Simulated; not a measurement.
# N6La3V2, PBE: a self-consistent calculation at fixed positions

Program: an electronic-structure code (development build), plane waves with its own PAW datasets. The cell is strained, with displaced atoms. It was generated, and needn't be a real material.

## Input

Lengths are in Å, energies in eV and positions fractional. Keys for the starting density, mixing and convergence are left out.

```yaml
crystal:
  lattice:
    - [0.001631, 3.9586, 9.1e-05]
    - [3.960729, 0.001631, 0.000785]
    - [1.979148, 1.979879, -10.249888]
  atoms:
    - { symbol: "N", position: [0.922892, 0.408332, 0.168509] }
    - { symbol: "N", position: [0.408328, 0.913262, 0.175882] }
    - { symbol: "N", position: [0.090605, 0.582947, 0.827138] }
    - { symbol: "N", position: [0.588199, 0.0748, 0.832052] }
    - { symbol: La, position: [0.997011, 0.008224, 0.996983] }
    - { symbol: V, position: [0.392373, 0.405297, 0.203361] }
    - { symbol: V, position: [0.596801, 0.597385, 0.792507] }
    - { symbol: "N", position: [0.302686, 0.305828, 0.39149] }
    - { symbol: "N", position: [0.69479, 0.698369, 0.610957] }
    - { symbol: La, position: [0.814079, 0.817072, 0.364454] }
    - { symbol: La, position: [0.175791, 0.177337, 0.638416] }
kpoints:
  mp_grid: { grid: [5, 5, 2], shift: [0.0, 0.0, 0.5] }
magnetization:
  spin_polarized: false
scf:
  occupations: { method: fermi_dirac }
  lower_state_search: "off"
hamiltonian:
  pseudopotentials: { kind: paw }
  xc: pbe
basis:
  ecutwfc: 420
```

## Result

- Free energy: -26893.0660 eV per cell, -2444.8242 eV per atom (its zero depends on the PAW datasets)
- Energy extrapolated to zero smearing: -26893.0090 eV per cell
- Valence electrons: 89
- k-points at the start of the run: 25
- Spin: not polarised

Electrons near each atom are the smooth valence density's integral over a sphere (radii in Å: N 1.02, La 1.40, V 1.40). The spheres may overlap, only waves up to 11 Å⁻¹ are summed, and the values aren't ionic charges.

| Atom | Electrons |
|---|---|
| N 1 | 4.83 |
| N 2 | 4.83 |
| N 3 | 4.84 |
| N 4 | 4.83 |
| La 5 | 8.26 |
| V 6 | 13.01 |
| V 7 | 13.10 |
| N 8 | 4.76 |
| N 9 | 4.81 |
| La 10 | 8.21 |
| La 11 | 8.22 |

Long-wave Fourier components of the smooth valence density, as its integral over the cell times exp(-iG·r), in electrons:

| h k l | d, Å | Re | Im |
|---|---|---|---|
| 0 0 1 | 10.250 | 5.59 | 0.39 |
| 0 0 2 | 5.125 | -21.3 | -0.05 |
| 0 1 0 | 3.889 | -7.63 | 0.04 |
| 0 1 1 | 3.889 | -7.30 | -0.36 |
| 1 0 0 | 3.887 | -7.24 | -0.68 |
| 1 0 1 | 3.887 | -7.63 | -0.49 |
| 0 1 -1 | 3.427 | 7.99 | -0.76 |
| 0 1 2 | 3.426 | 8.83 | -0.12 |
| 1 0 -1 | 3.425 | 8.78 | -0.11 |
| 1 0 2 | 3.425 | 8.41 | 0.48 |
| 0 0 3 | 3.417 | -11.6 | -0.32 |
| 0 1 -2 | 2.849 | 19.1 | -1.20 |
| 0 1 3 | 2.848 | 18.8 | 1.32 |
| 1 0 -2 | 2.848 | 19.2 | 0.99 |

This state isn't known to be the ground state.
